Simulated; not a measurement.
# F18I6Sn12, PBE: a self-consistent calculation at fixed positions

Program: an electronic-structure code (development build), plane waves with its own PAW datasets. The cell is a slab in vacuum. It was generated, and needn't be a real material.

## Input

Lengths are in Å, energies in eV and positions fractional. Keys for the starting density, mixing and convergence are left out.

```yaml
crystal:
  lattice:
    - [9.338963, 0.0, 0.0]
    - [-0.001692, 7.092369, 0.0]
    - [0.0, 0.0, 28.29479198]
  atoms:
    - { symbol: F, position: [0.458829, 0.289143, 0.39150736] }
    - { symbol: F, position: [0.455678, 0.111769, 0.53095235] }
    - { symbol: F, position: [0.463589, 0.927068, 0.67681538] }
    - { symbol: F, position: [0.966466, 0.536282, 0.32813266] }
    - { symbol: F, position: [0.962936, 0.354076, 0.47505024] }
    - { symbol: F, position: [0.964138, 0.1527, 0.61093842] }
    - { symbol: F, position: [0.036204, 0.278474, 0.37881176] }
    - { symbol: F, position: [0.037157, 0.124051, 0.53341151] }
    - { symbol: F, position: [0.028136, 0.898982, 0.68187935] }
    - { symbol: F, position: [0.547914, 0.5295, 0.3246286] }
    - { symbol: F, position: [0.539649, 0.335216, 0.47034151] }
    - { symbol: F, position: [0.537186, 0.178306, 0.614386] }
    - { symbol: I, position: [0.746734, 0.937592, 0.35621414] }
    - { symbol: I, position: [0.739489, 0.759352, 0.50163052] }
    - { symbol: I, position: [0.749198, 0.591747, 0.64734714] }
    - { symbol: I, position: [0.246395, 0.884045, 0.34878539] }
    - { symbol: I, position: [0.246924, 0.695052, 0.49738255] }
    - { symbol: I, position: [0.248377, 0.496289, 0.64682172] }
    - { symbol: F, position: [0.757064, 0.442694, 0.39550711] }
    - { symbol: F, position: [0.744619, 0.253743, 0.54273831] }
    - { symbol: F, position: [0.755624, 0.059265, 0.68706] }
    - { symbol: F, position: [0.240736, 0.395688, 0.31067927] }
    - { symbol: F, position: [0.245269, 0.208378, 0.45756416] }
    - { symbol: F, position: [0.26387, 0.016196, 0.60408044] }
    - { symbol: Sn, position: [0.568191, 0.574197, 0.40781997] }
    - { symbol: Sn, position: [0.565586, 0.374008, 0.5558865] }
    - { symbol: Sn, position: [0.554305, 0.188908, 0.69935132] }
    - { symbol: Sn, position: [0.064379, 0.269359, 0.30450872] }
    - { symbol: Sn, position: [0.067503, 0.054771, 0.44867211] }
    - { symbol: Sn, position: [0.079833, 0.857022, 0.59882621] }
    - { symbol: Sn, position: [0.933811, 0.575783, 0.40791435] }
    - { symbol: Sn, position: [0.953554, 0.386426, 0.5529101] }
    - { symbol: Sn, position: [0.95075, 0.188493, 0.69959136] }
    - { symbol: Sn, position: [0.439525, 0.251829, 0.30040864] }
    - { symbol: Sn, position: [0.4304, 0.071661, 0.44881332] }
    - { symbol: Sn, position: [0.431712, 0.884832, 0.59356976] }
kpoints:
  mp_grid: { grid: [2, 3, 1], shift: [0.5, 0.0, 0.0] }
magnetization:
  spin_polarized: false
scf:
  occupations: { method: gaussian, width: 0.0467 }
  lower_state_search: "off"
hamiltonian:
  pseudopotentials: { kind: paw }
  xc: pbe
efield:
  axis: 3
  dipole_correction: true
basis:
  ecutwfc: 420
```

## Result

- Free energy: -131928.0059 eV per cell, -3664.6668 eV per atom (its zero depends on the PAW datasets)
- Energy extrapolated to zero smearing: -131928.0059 eV per cell
- Valence electrons: 396
- k-points at the start of the run: 3
- Spin: not polarised

Electrons near each atom are the smooth valence density's integral over a sphere (radii in Å: F 0.96, I 1.40, Sn 1.40). The spheres may overlap, only waves up to 11 Å⁻¹ are summed, and the values aren't ionic charges.

| Atom | Electrons |
|---|---|
| F 1 | 6.68 |
| F 2 | 6.70 |
| F 3 | 6.67 |
| F 4 | 6.68 |
| F 5 | 6.69 |
| F 6 | 6.67 |
| F 7 | 6.70 |
| F 8 | 6.71 |
| F 9 | 6.64 |
| F 10 | 6.63 |
| F 11 | 6.70 |
| F 12 | 6.70 |
| I 13 | 15.06 |
| I 14 | 15.08 |
| I 15 | 15.05 |
| I 16 | 15.05 |
| I 17 | 15.08 |
| I 18 | 15.06 |
| F 19 | 6.79 |
| F 20 | 6.77 |
| F 21 | 6.72 |
| F 22 | 6.79 |
| F 23 | 6.78 |
| F 24 | 6.83 |
| Sn 25 | 12.07 |
| Sn 26 | 12.30 |
| Sn 27 | 12.00 |
| Sn 28 | 12.37 |
| Sn 29 | 12.05 |
| Sn 30 | 12.00 |
| Sn 31 | 12.17 |
| Sn 32 | 12.10 |
| Sn 33 | 11.97 |
| Sn 34 | 11.90 |
| Sn 35 | 12.18 |
| Sn 36 | 12.34 |

Long-wave Fourier components of the smooth valence density, as the integral over the cell of the density times exp(-iG·r), in electrons:

| h k l | d, Å | Re | Im |
|---|---|---|---|
| 0 0 1 | 28.295 | -282 | 1.50 |
| 0 0 2 | 14.147 | 53.4 | -1.04 |
| 0 0 3 | 9.432 | 80.0 | -0.08 |
| 1 0 0 | 9.339 | 0.41 | -3.98 |
| 1 0 1 | 8.868 | -16.7 | 1.56 |
| 1 0 -1 | 8.868 | 17.4 | 2.93 |
| 1 0 2 | 7.794 | 2.95 | 2.49 |
| 1 0 -2 | 7.794 | -7.08 | -1.24 |
| 0 1 0 | 7.092 | 7.70 | -47.9 |
| 0 0 4 | 7.074 | -49.3 | -0.31 |
| 0 1 1 | 6.880 | -6.88 | 48.6 |
| 0 1 -1 | 6.880 | 0.95 | -1.76 |
| 1 0 3 | 6.636 | 23.0 | -2.46 |
| 1 0 -3 | 6.636 | -17.3 | 0.86 |

This state isn't known to be the ground state.
